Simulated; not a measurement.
# Yb2In2Se4O2, PBE +U: a self-consistent calculation at fixed positions

Program: an electronic-structure code (development build), plane waves with its own PAW datasets. The cell is a known structure type with other elements put in, at an estimated volume. It was generated, and needn't be a real material.

## Input

Lengths are in Å, energies in eV and positions fractional. Keys for the starting density, mixing and convergence are left out.

```yaml
crystal:
  lattice:
    - [4.13729238, 0.0, 0.0]
    - [0.0, 4.11970769, 0.0]
    - [0.0, 0.0, 12.8558278]
  atoms:
    - { symbol: Yb, position: [0.25, 0.25, 0.0981] }
    - { symbol: Yb, position: [0.75, 0.75, 0.9019] }
    - { symbol: In, position: [0.25, 0.25, 0.6077] }
    - { symbol: In, position: [0.75, 0.75, 0.3923] }
    - { symbol: Se, position: [0.25, 0.25, 0.4118] }
    - { symbol: Se, position: [0.75, 0.75, 0.5882] }
    - { symbol: Se, position: [0.25, 0.25, 0.7903] }
    - { symbol: Se, position: [0.75, 0.75, 0.2097] }
    - { symbol: O, position: [0.75, 0.25, 0.0] }
    - { symbol: O, position: [0.25, 0.75, 0.0] }
kpoints:
  mp_grid: { grid: [4, 5, 2], shift: [0.5, 0.0, 0.0] }
magnetization:
  spin_polarized: true
scf:
  occupations: { method: fermi_dirac }
hamiltonian:
  pseudopotentials: { kind: paw }
  xc: pbe
  hubbard:
    projectors: all-electron-ortho-atomic
    sites: [{ species: Yb, l: f, u_eff: 2.93 }]
basis:
  ecutwfc: 420
```

## Result

- Free energy: -61804.2621 eV per cell, -6180.4262 eV per atom (its zero depends on the PAW datasets)
- Energy extrapolated to zero smearing: -61804.1733 eV per cell
- Valence electrons: 150
- k-points at the start of the run: 12
- Spin: collinear
- Total spin moment of the cell: about 1.7 μB

Electrons near each atom are the smooth valence density's integral over a sphere (radii in Å: Yb 1.40, In 1.40, Se 1.40, O 0.95). The spheres may overlap, only waves up to 11 Å⁻¹ are summed, and the values aren't ionic charges. The spin moments are the program's own, from other spheres that don't overlap.

| Atom | Electrons | Spin moment, μB |
|---|---|---|
| Yb 1 | 21.81 | 0.68 |
| Yb 2 | 21.81 | 0.68 |
| In 3 | 11.55 | 0.00 |
| In 4 | 11.55 | 0.00 |
| Se 5 | 15.07 | 0.00 |
| Se 6 | 15.07 | 0.00 |
| Se 7 | 15.09 | 0.02 |
| Se 8 | 15.09 | 0.02 |
| O 9 | 5.58 | 0.14 |
| O 10 | 5.58 | 0.14 |

Long-wave Fourier components of the smooth valence density, as its integral over the cell times exp(-iG·r), in electrons:

| h k l | d, Å | Re | Im |
|---|---|---|---|
| 0 0 1 | 12.856 | 11.7 | 0.00 |
| 0 0 2 | 6.428 | 18.1 | 0.00 |
| 0 0 3 | 4.285 | -7.03 | 0.00 |
| 1 0 1 | 3.938 | 1.17 | 0.00 |
| 1 0 -1 | 3.938 | -1.17 | 0.00 |
| 0 1 1 | 3.923 | 1.16 | 0.00 |
| 0 1 -1 | 3.923 | -1.16 | 0.00 |
| 1 0 2 | 3.479 | -16.9 | 0.00 |
| 1 0 -2 | 3.479 | 16.9 | 0.00 |
| 0 1 2 | 3.469 | -16.9 | 0.00 |
| 0 1 -2 | 3.469 | 16.9 | 0.00 |
| 0 0 4 | 3.214 | -32.8 | 0.00 |
| 1 0 3 | 2.976 | -55.4 | 0.00 |
| 1 0 -3 | 2.976 | 55.4 | 0.00 |

This state isn't known to be the ground state.
